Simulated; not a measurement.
# Si7Y4, PBE: a self-consistent calculation at fixed positions

Program: an electronic-structure code (development build), plane waves with its own PAW datasets. The cell is a crystal's, with a point defect. It was generated, and needn't be a real material.

## Input

Lengths are in Å, energies in eV and positions fractional. Keys for the starting density, mixing and convergence are left out.

```yaml
crystal:
  lattice:
    - [3.727229, -0.101382, -4.138197]
    - [-3.893585, 6.93256, 0.008596]
    - [3.7286, -0.089917, 4.139473]
  atoms:
    - { symbol: Si, position: [0.426655, 0.333825, 0.937778] }
    - { symbol: Si, position: [0.447111, 0.833144, 0.925982] }
    - { symbol: Si, position: [0.928962, 0.823027, 0.414151] }
    - { symbol: Si, position: [0.073083, 0.175718, 0.594209] }
    - { symbol: Si, position: [0.078697, 0.668525, 0.582799] }
    - { symbol: Si, position: [0.581036, 0.185424, 0.094322] }
    - { symbol: Si, position: [0.60126, 0.66029, 0.059014] }
    - { symbol: "Y", position: [0.993054, 0.986778, 0.007184] }
    - { symbol: "Y", position: [0.983266, 0.49103, 0.019688] }
    - { symbol: "Y", position: [0.500112, 0.008915, 0.513761] }
    - { symbol: "Y", position: [0.497839, 0.501477, 0.492627] }
kpoints:
  mp_grid: { grid: [4, 3, 4], shift: [0.0, 0.0, 0.5] }
magnetization:
  spin_polarized: false
scf:
  occupations: { method: fermi_dirac, width: 0.0107 }
  lower_state_search: "off"
hamiltonian:
  pseudopotentials: { kind: paw }
  xc: pbe
basis:
  ecutwfc: 420
```

## Result

- Free energy: -19849.9642 eV per cell, -1804.5422 eV per atom (its zero depends on the PAW datasets)
- Energy extrapolated to zero smearing: -19849.9630 eV per cell
- Valence electrons: 72
- k-points at the start of the run: 24
- Spin: not polarised

Electrons near each atom are the smooth valence density's integral over a sphere (radii in Å: Si 1.40, Y 1.40). The spheres may overlap, only waves up to 11 Å⁻¹ are summed, and the values aren't ionic charges.

| Atom | Electrons |
|---|---|
| Si 1 | 4.10 |
| Si 2 | 3.83 |
| Si 3 | 3.95 |
| Si 4 | 3.54 |
| Si 5 | 3.75 |
| Si 6 | 3.76 |
| Si 7 | 4.03 |
| Y 8 | 9.00 |
| Y 9 | 9.00 |
| Y 10 | 8.96 |
| Y 11 | 8.98 |

Long-wave Fourier components of the smooth valence density, as its integral over the cell times exp(-iG·r), in electrons:

| h k l | d, Å | Re | Im |
|---|---|---|---|
| 0 1 0 | 6.830 | 0.79 | 2.28 |
| 1 -1 0 | 5.202 | 2.52 | -2.89 |
| 0 1 -1 | 5.197 | -1.93 | -2.69 |
| 0 0 1 | 5.071 | 2.61 | 0.10 |
| 1 0 0 | 5.062 | -2.19 | 0.71 |
| 1 0 -1 | 4.139 | 13.8 | 3.04 |
| 1 -1 1 | 3.724 | -1.71 | -0.53 |
| 1 -2 0 | 3.586 | -0.19 | -0.03 |
| 0 2 -1 | 3.580 | -0.72 | 5.09 |
| 1 -1 -1 | 3.544 | 0.77 | 1.03 |
| 1 1 -1 | 3.535 | -1.34 | -1.52 |
| 0 1 1 | 3.458 | -0.33 | 0.23 |
| 1 1 0 | 3.451 | -0.07 | 1.70 |
| 0 2 0 | 3.415 | 18.0 | -0.30 |

This state isn't known to be the ground state.
